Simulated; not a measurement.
# LiB3PdNa2Au2O4, a composed functional: a self-consistent calculation at fixed positions

Program: an electronic-structure code (development build), plane waves with its own PAW datasets. The cell is a stack of two films. It was generated, and needn't be a real material.

## Input

Lengths are in Å, energies in eV and positions fractional. Keys for the starting density, mixing and convergence are left out.

```yaml
crystal:
  lattice:
    - [3.780125, 0.100471, 0.01133]
    - [1.747876, -5.296486, -0.189055]
    - [0.030666, 0.372407, 10.363793]
  atoms:
    - { symbol: Li, position: [0.292207, 0.800853, 0.041353] }
    - { symbol: B, position: [0.341218, 0.703763, 0.208705] }
    - { symbol: B, position: [0.876899, 0.570332, 0.08177] }
    - { symbol: Pd, position: [0.601566, 0.135448, 0.135848] }
    - { symbol: B, position: [0.931473, 0.46997, 0.2358] }
    - { symbol: Na, position: [0.835924, 0.440517, 0.413279] }
    - { symbol: Na, position: [0.483736, 0.203259, 0.723331] }
    - { symbol: Au, position: [0.209754, 0.777733, 0.410554] }
    - { symbol: Au, position: [0.134191, 0.860781, 0.745277] }
    - { symbol: O, position: [0.009082, 0.043796, 0.572589] }
    - { symbol: O, position: [0.253954, 0.570894, 0.900992] }
    - { symbol: O, position: [0.267997, 0.585579, 0.587362] }
    - { symbol: O, position: [0.025963, 0.055037, 0.894086] }
kpoints:
  mp_grid: { grid: [5, 4, 2], shift: [0.5, 0.0, 0.0] }
magnetization:
  spin_polarized: false
scf:
  occupations: { method: gaussian, width: 0.1385 }
  lower_state_search: "off"
hamiltonian:
  pseudopotentials: { kind: paw }
  xc: { exchange: { rpbe: 0.29, slater: 0.71 }, correlation: pbe }
basis:
  ecutwfc: 420
```

## Result

- Free energy: -38391.7547 eV per cell, -2953.2119 eV per atom (its zero depends on the PAW datasets)
- Energy extrapolated to zero smearing: -38391.7135 eV per cell
- Valence electrons: 110
- k-points at the start of the run: 22
- Spin: not polarised

Electrons near each atom are the smooth valence density's integral over a sphere (radii in Å: Li 1.40, B 1.15, Pd 1.40, Na 1.40, Au 1.40, O 0.95). The spheres may overlap, only waves up to 11 Å⁻¹ are summed, and the values aren't ionic charges.

| Atom | Electrons |
|---|---|
| Li 1 | 3.66 |
| B 2 | 2.41 |
| B 3 | 2.29 |
| Pd 4 | 16.82 |
| B 5 | 2.53 |
| Na 6 | 8.73 |
| Na 7 | 8.37 |
| Au 8 | 17.89 |
| Au 9 | 18.20 |
| O 10 | 5.46 |
| O 11 | 5.31 |
| O 12 | 5.45 |
| O 13 | 5.57 |

Long-wave Fourier components of the smooth valence density, as its integral over the cell times exp(-iG·r), in electrons:

| h k l | d, Å | Re | Im |
|---|---|---|---|
| 0 0 1 | 10.343 | -8.15 | 4.67 |
| 0 1 0 | 5.331 | 14.7 | 12.8 |
| 0 0 2 | 5.172 | -6.83 | -0.69 |
| 0 1 -1 | 4.884 | 12.5 | -24.8 |
| 0 1 1 | 4.605 | 3.16 | -3.73 |
| 0 1 -2 | 3.853 | 7.08 | 15.8 |
| 1 0 0 | 3.620 | 8.30 | -21.9 |
| 0 1 2 | 3.585 | -29.2 | -8.16 |
| 1 1 0 | 3.502 | 35.2 | 15.0 |
| 0 0 3 | 3.448 | -8.15 | -27.5 |
| 1 0 1 | 3.446 | 6.14 | 18.8 |
| 1 0 -1 | 3.388 | -28.8 | -0.06 |
| 1 1 -1 | 3.338 | -6.58 | -1.46 |
| 1 1 1 | 3.296 | -15.2 | 21.8 |

This state isn't known to be the ground state.
